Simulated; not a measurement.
# Co2B2Ho, a composed functional: a self-consistent calculation at fixed positions

Program: an electronic-structure code (development build), plane waves with its own PAW datasets. The cell matches entry 1510996 of the Crystallography Open Database, at 1.003 times its volume per atom.

## Input

Lengths are in Å, energies in eV and positions fractional. Keys for the starting density, mixing and convergence are left out.

```yaml
crystal:
  lattice:
    - [-1.77766088, 1.77766088, 4.63021675]
    - [1.77766088, -1.77766088, 4.63021675]
    - [1.77766088, 1.77766088, -4.63021675]
  atoms:
    - { symbol: Co, position: [0.75, 0.25, 0.5] }
    - { symbol: Co, position: [0.25, 0.75, 0.5] }
    - { symbol: B, position: [0.375, 0.375, 0.0] }
    - { symbol: B, position: [0.625, 0.625, 0.0] }
    - { symbol: Ho, position: [0.0, 0.0, 0.0] }
kpoints:
  mp_grid: { grid: [5, 5, 7], shift: [0.0, 0.0, 0.0] }
magnetization:
  spin_polarized: false
scf:
  occupations: { method: fermi_dirac }
  lower_state_search: "off"
hamiltonian:
  pseudopotentials: { kind: paw }
  xc: { exchange: rpbe, correlation: pbe }
basis:
  ecutwfc: 420
```

## Result

- Free energy: -21906.5373 eV per cell, -4381.3075 eV per atom (its zero depends on the PAW datasets)
- Energy extrapolated to zero smearing: -21906.1784 eV per cell
- Valence electrons: 61
- k-points at the start of the run: 54
- Spin: not polarised

Electrons near each atom are the smooth valence density's integral over a sphere (radii in Å: Co 1.39, B 1.15, Ho 1.40). The spheres may overlap, only waves up to 11 Å⁻¹ are summed, and the values aren't ionic charges.

| Atom | Electrons |
|---|---|
| Co 1 | 17.20 |
| Co 2 | 17.20 |
| B 3 | 2.84 |
| B 4 | 2.84 |
| Ho 5 | 19.02 |

Long-wave Fourier components of the smooth valence density, as its integral over the cell times exp(-iG·r), in electrons:

| h k l | d, Å | Re | Im |
|---|---|---|---|
| 1 1 -1 | 4.630 | -12.7 | 0.00 |
| 0 1 -1 | 3.319 | 12.3 | 0.00 |
| 0 1 0 | 3.319 | 12.3 | 0.00 |
| 1 0 0 | 3.319 | 12.3 | 0.00 |
| 1 0 -1 | 3.319 | 12.3 | 0.00 |
| 0 0 1 | 2.514 | -8.94 | 0.00 |
| 1 -1 0 | 2.514 | -8.94 | 0.00 |
| 1 2 -2 | 2.331 | 12.2 | 0.00 |
| 1 2 -1 | 2.331 | 12.2 | 0.00 |
| 2 1 -1 | 2.331 | 12.2 | 0.00 |
| 2 1 -2 | 2.331 | 12.2 | 0.00 |
| 2 2 -2 | 2.315 | 30.7 | 0.00 |
| 0 2 -1 | 2.209 | 31.1 | 0.00 |
| 1 1 0 | 2.209 | 31.1 | 0.00 |

This state isn't known to be the ground state.
